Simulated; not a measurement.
# Hg2V4, PBE: a self-consistent calculation at fixed positions

Program: an electronic-structure code (development build), plane waves with its own PAW datasets. The cell is a known structure type with other elements put in, at an estimated volume. It was generated, and needn't be a real material.

## Input

Lengths are in Å, energies in eV and positions fractional. Keys for the starting density, mixing and convergence are left out.

```yaml
crystal:
  lattice:
    - [3.38752245, 0.0, 0.0]
    - [0.0, 3.38752245, 0.0]
    - [0.0, 0.0, 9.60977222]
  atoms:
    - { symbol: Hg, position: [0.0, 0.0, 0.0] }
    - { symbol: Hg, position: [0.5, 0.5, 0.5] }
    - { symbol: V, position: [0.0, 0.5, 0.139], spin: 2, spin_axis: [1.0, 0.0, 0.0] }
    - { symbol: V, position: [0.0, 0.5, 0.639], spin: 2, spin_axis: [-0.5, 0.86602, 0.0] }
    - { symbol: V, position: [0.5, 0.0, 0.361], spin: 2, spin_axis: [-0.49999, -0.86603, 0.0] }
    - { symbol: V, position: [0.5, 0.0, 0.861], spin: 2, spin_axis: [1.0, 1.0e-05, 0.0] }
kpoints:
  mp_grid: { grid: [5, 5, 2], shift: [0.5, 0.5, 0.5] }
magnetization:
  noncollinear: true
  spin_orbit: false
scf:
  occupations: { method: fermi_dirac }
hamiltonian:
  pseudopotentials: { kind: paw }
  xc: pbe
basis:
  ecutwfc: 420
```

## Result

- Free energy: -39257.8881 eV per cell, -6542.9814 eV per atom (its zero depends on the PAW datasets)
- Energy extrapolated to zero smearing: -39257.7205 eV per cell
- Valence electrons: 92
- k-points at the start of the run: 9
- Spin: spinor wavefunctions
- Total spin moment of the cell: about (0.0, 0.0, 0.0) μB

Electrons near each atom are the smooth valence density's integral over a sphere (radii in Å: Hg 1.40, V 1.40). The spheres may overlap, only waves up to 11 Å⁻¹ are summed, and the values aren't ionic charges. The spin moments are the program's own, under a smooth weight round each atom that overlaps its neighbours', so an atom can show some of a neighbour's spin and they needn't add up to the total.

| Atom | Electrons | Spin moment (x, y, z), μB |
|---|---|---|
| Hg 1 | 19.72 | 0.00, 0.00, 0.00 |
| Hg 2 | 19.72 | 0.00, 0.00, 0.00 |
| V 3 | 12.77 | -0.02, 1.60, 0.00 |
| V 4 | 12.77 | -0.02, 1.60, 0.00 |
| V 5 | 12.77 | 0.02, -1.60, 0.00 |
| V 6 | 12.77 | 0.02, -1.60, 0.00 |

Long-wave Fourier components of the smooth valence density, as its integral over the cell times exp(-iG·r), in electrons:

| h k l | d, Å | Re | Im |
|---|---|---|---|
| 0 0 2 | 4.805 | 25.2 | 0.00 |
| 0 1 1 | 3.195 | 26.2 | 0.00 |
| 0 1 -1 | 3.195 | 26.2 | 0.00 |
| 1 0 1 | 3.195 | 26.2 | 0.00 |
| 1 0 -1 | 3.195 | 26.2 | 0.00 |
| 0 1 2 | 2.769 | 0.00 | 30.9 |
| 0 1 -2 | 2.769 | 0.00 | -30.9 |
| 1 0 2 | 2.769 | 0.00 | -30.9 |
| 1 0 -2 | 2.769 | 0.00 | 30.9 |
| 0 0 4 | 2.402 | -6.35 | 0.00 |
| 1 1 0 | 2.395 | -7.99 | 0.00 |
| 1 -1 0 | 2.395 | -7.99 | 0.00 |
| 0 1 3 | 2.328 | 19.0 | 0.00 |
| 0 1 -3 | 2.328 | 19.0 | 0.00 |

This state isn't known to be the ground state.
